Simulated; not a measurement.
# Pd4Pu4, revPBE: a self-consistent calculation at fixed positions

Program: an electronic-structure code (development build), plane waves with its own PAW datasets. The cell matches entry 1523241 of the Crystallography Open Database, at 1.008 times its volume per atom.

## Input

Lengths are in Å, energies in eV and positions fractional. Keys for the starting density, mixing and convergence are left out.

```yaml
crystal:
  lattice:
    - [7.04581013, 0.0, 0.0]
    - [0.0, 4.76303983, 0.0]
    - [0.0, 0.0, 5.67233832]
  atoms:
    - { symbol: Pd, position: [0.05, 0.25, 0.635] }
    - { symbol: Pd, position: [0.45, 0.75, 0.135] }
    - { symbol: Pd, position: [0.55, 0.25, 0.865] }
    - { symbol: Pd, position: [0.95, 0.75, 0.365] }
    - { symbol: Pu, position: [0.18, 0.25, 0.145] }
    - { symbol: Pu, position: [0.32, 0.75, 0.645] }
    - { symbol: Pu, position: [0.68, 0.25, 0.355] }
    - { symbol: Pu, position: [0.82, 0.75, 0.855] }
kpoints:
  mp_grid: { grid: [3, 4, 3], shift: [0.5, 0.5, 0.0] }
magnetization:
  spin_polarized: true
scf:
  occupations: { method: fermi_dirac }
hamiltonian:
  pseudopotentials: { kind: paw }
  xc: revpbe
basis:
  ecutwfc: 420
```

## Result

- Free energy: -88262.1353 eV per cell, -11032.7669 eV per atom (its zero depends on the PAW datasets)
- Energy extrapolated to zero smearing: -88261.6270 eV per cell
- Valence electrons: 136
- k-points at the start of the run: 8
- Spin: collinear
- Total spin moment of the cell: about 22.6 μB

Electrons near each atom are the smooth valence density's integral over a sphere (radii in Å: Pd 1.40, Pu 1.40). The spheres may overlap, only waves up to 11 Å⁻¹ are summed, and the values aren't ionic charges. The spin moments are the program's own, from other spheres that don't overlap.

| Atom | Electrons | Spin moment, μB |
|---|---|---|
| Pd 1 | 17.35 | -0.04 |
| Pd 2 | 17.35 | -0.04 |
| Pd 3 | 17.35 | -0.04 |
| Pd 4 | 17.35 | -0.04 |
| Pu 5 | 13.28 | 5.02 |
| Pu 6 | 13.28 | 5.02 |
| Pu 7 | 13.28 | 5.02 |
| Pu 8 | 13.28 | 5.02 |

Long-wave Fourier components of the smooth valence density, as the integral over the cell of the density times exp(-iG·r), in electrons:

| h k l | d, Å | Re | Im |
|---|---|---|---|
| 1 0 1 | 4.418 | -25.4 | 0.00 |
| 1 0 -1 | 4.418 | -25.4 | 0.00 |
| 0 1 1 | 3.648 | 10.7 | 0.00 |
| 0 1 -1 | 3.648 | -10.7 | 0.00 |
| 2 0 0 | 3.523 | 19.3 | 0.00 |
| 1 1 1 | 3.239 | -8.11 | 0.00 |
| 1 1 -1 | 3.239 | -8.11 | 0.00 |
| 1 -1 1 | 3.239 | 8.11 | 0.00 |
| 1 -1 -1 | 3.239 | 8.11 | 0.00 |
| 2 0 1 | 2.993 | 2.36 | 0.00 |
| 2 0 -1 | 2.993 | -2.36 | 0.00 |
| 0 0 2 | 2.836 | -12.6 | 0.00 |
| 2 1 0 | 2.832 | -47.5 | 0.00 |
| 2 -1 0 | 2.832 | 47.5 | 0.00 |

This state isn't known to be the ground state. An open f shell has many self-consistent states, and a run often ends in a higher one.
